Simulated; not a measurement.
# Mn2Cu2S4, PBEsol: a self-consistent calculation at fixed positions

Program: an electronic-structure code (development build), plane waves with its own PAW datasets. The cell is a known structure type with other elements put in, at an estimated volume. It was generated, and needn't be a real material.

## Input

Lengths are in Å, energies in eV and positions fractional. Keys for the starting density, mixing and convergence are left out.

```yaml
crystal:
  lattice:
    - [0.0, 5.27869453, 0.0]
    - [5.27869453, 0.0, 0.0]
    - [2.63934727, 2.63934727, -5.16985095]
  atoms:
    - { symbol: Mn, position: [0.0, 0.0, 0.0], spin: 4.5, spin_axis: [0.32088, 0.7085, -0.62854] }
    - { symbol: Mn, position: [0.75, 0.25, 0.5], spin: 4.5, spin_axis: [-0.45268, 0.09414, 0.88669] }
    - { symbol: Cu, position: [0.5, 0.5, 0.0], spin: 1, spin_axis: [0.32088, 0.7085, -0.62854] }
    - { symbol: Cu, position: [0.25, 0.75, 0.5], spin: 1, spin_axis: [-0.45268, 0.09414, 0.88669] }
    - { symbol: S, position: [0.375, 0.37885, 0.75] }
    - { symbol: S, position: [0.62115, 0.125, 0.25] }
    - { symbol: S, position: [0.875, 0.87115, 0.75] }
    - { symbol: S, position: [0.12885, 0.625, 0.25] }
kpoints:
  mp_grid: { grid: [4, 4, 4], shift: [0.0, 0.0, 0.5] }
magnetization:
  noncollinear: true
  spin_orbit: false
scf:
  occupations: { method: fermi_dirac }
hamiltonian:
  pseudopotentials: { kind: paw }
  xc: pbesol
total_charge: -1
basis:
  ecutwfc: 420
```

## Result

- Free energy: -24449.2886 eV per cell, -3056.1611 eV per atom (its zero depends on the PAW datasets)
- Energy extrapolated to zero smearing: -24449.1954 eV per cell
- Valence electrons: 93
- k-points at the start of the run: 11
- Spin: spinor wavefunctions
- Total spin moment of the cell: about (0.0, 0.0, 0.0) μB

Electrons near each atom are the smooth valence density's integral over a sphere (radii in Å: Mn 1.40, Cu 1.40, S 1.32). The spheres may overlap, only waves up to 11 Å⁻¹ are summed, and the values aren't ionic charges. The spin moments are the program's own, under a smooth weight round each atom that overlaps its neighbours', so an atom can show some of a neighbour's spin and they needn't add up to the total.

| Atom | Electrons | Spin moment (x, y, z), μB |
|---|---|---|
| Mn 1 | 14.71 | 1.38, 1.09, -2.70 |
| Mn 2 | 14.71 | -1.38, -1.09, 2.70 |
| Cu 3 | 18.99 | -0.01, 0.00, 0.01 |
| Cu 4 | 18.99 | 0.01, 0.00, -0.01 |
| S 5 | 5.60 | 0.00, 0.00, 0.00 |
| S 6 | 5.60 | 0.00, 0.00, 0.00 |
| S 7 | 5.60 | 0.00, 0.00, 0.00 |
| S 8 | 5.60 | 0.00, 0.00, 0.00 |

Long-wave Fourier components of the smooth valence density, as its integral over the cell times exp(-iG·r), in electrons:

| h k l | d, Å | Re | Im |
|---|---|---|---|
| 0 1 0 | 4.701 | -4.35 | 4.35 |
| 0 1 1 | 4.701 | -4.35 | -4.35 |
| 1 0 0 | 4.701 | -4.35 | -4.35 |
| 1 0 1 | 4.701 | -4.35 | 4.35 |
| 1 1 0 | 3.026 | 50.0 | 10.7 |
| 1 1 2 | 3.026 | 50.0 | -10.7 |
| 1 -1 1 | 3.026 | 50.0 | 10.7 |
| 1 -1 -1 | 3.026 | 50.0 | -10.7 |
| 0 1 -1 | 2.886 | -4.10 | -4.10 |
| 1 0 -1 | 2.886 | -4.10 | 4.10 |
| 0 1 2 | 2.886 | -4.10 | 4.10 |
| 1 0 2 | 2.886 | -4.10 | -4.10 |
| 0 2 1 | 2.639 | 38.2 | 0.00 |
| 2 0 1 | 2.639 | 38.2 | 0.00 |

This state isn't known to be the ground state.
